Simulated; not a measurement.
# NiTi2Se4, a composed functional: a self-consistent calculation at fixed positions

Program: an electronic-structure code (development build), plane waves with its own PAW datasets. The cell is a known structure type with other elements put in, at an estimated volume. It was generated, and needn't be a real material.

## Input

Lengths are in Å, energies in eV and positions fractional. Keys for the starting density, mixing and convergence are left out.

```yaml
crystal:
  lattice:
    - [0.0, 3.653401, 0.0]
    - [6.327814, 0.0, 0.0]
    - [-3.15282, 1.826701, -6.350126]
  atoms:
    - { symbol: Ni, position: [0.0, 0.0, 0.0] }
    - { symbol: Ti, position: [0.25, 0.75, 0.5] }
    - { symbol: Ti, position: [0.75, 0.25, 0.5] }
    - { symbol: Se, position: [0.375, 0.95833, 0.25] }
    - { symbol: Se, position: [0.625, 0.04167, 0.75] }
    - { symbol: Se, position: [0.875, 0.45833, 0.25] }
    - { symbol: Se, position: [0.125, 0.54167, 0.75] }
kpoints:
  mp_grid: { grid: [5, 3, 3], shift: [0.0, 0.5, 0.5] }
magnetization:
  spin_polarized: false
scf:
  occupations: { method: gaussian, width: 0.1805 }
  lower_state_search: "off"
hamiltonian:
  pseudopotentials: { kind: paw }
  xc:
    exchange: { pbe: { weight: 1.0, kappa: 1.169, mu: 0.2403 } }
    correlation: lda
basis:
  ecutwfc: 420
```

## Result

- Free energy: -33041.6217 eV per cell, -4720.2317 eV per atom (its zero depends on the PAW datasets)
- Energy extrapolated to zero smearing: -33041.5882 eV per cell
- Valence electrons: 106
- k-points at the start of the run: 23
- Spin: not polarised

Electrons near each atom are the smooth valence density's integral over a sphere (radii in Å: Ni 1.38, Ti 1.40, Se 1.40). The spheres may overlap, only waves up to 11 Å⁻¹ are summed, and the values aren't ionic charges.

| Atom | Electrons |
|---|---|
| Ni 1 | 17.29 |
| Ti 2 | 10.79 |
| Ti 3 | 10.79 |
| Se 4 | 15.15 |
| Se 5 | 15.15 |
| Se 6 | 15.09 |
| Se 7 | 15.09 |

Long-wave Fourier components of the smooth valence density, as its integral over the cell times exp(-iG·r), in electrons:

| h k l | d, Å | Re | Im |
|---|---|---|---|
| 0 0 1 | 6.350 | -4.10 | 0.00 |
| 0 1 0 | 5.668 | 16.4 | 0.00 |
| 0 1 -1 | 5.660 | 16.4 | 0.00 |
| 0 1 1 | 3.521 | 14.5 | 0.00 |
| 0 1 -2 | 3.516 | 14.5 | 0.00 |
| 1 0 0 | 3.511 | 14.5 | 0.00 |
| 1 0 1 | 3.511 | 14.5 | 0.00 |
| 0 0 2 | 3.175 | -16.2 | 0.00 |
| 1 1 0 | 3.164 | 6.50 | 0.00 |
| 1 -1 1 | 3.164 | 6.50 | 0.00 |
| 0 2 -1 | 3.164 | 6.49 | 0.00 |
| 0 2 0 | 2.834 | 35.9 | 0.00 |
| 1 1 1 | 2.833 | -37.0 | 0.00 |
| 1 -1 0 | 2.833 | -37.0 | 0.00 |

This state isn't known to be the ground state.
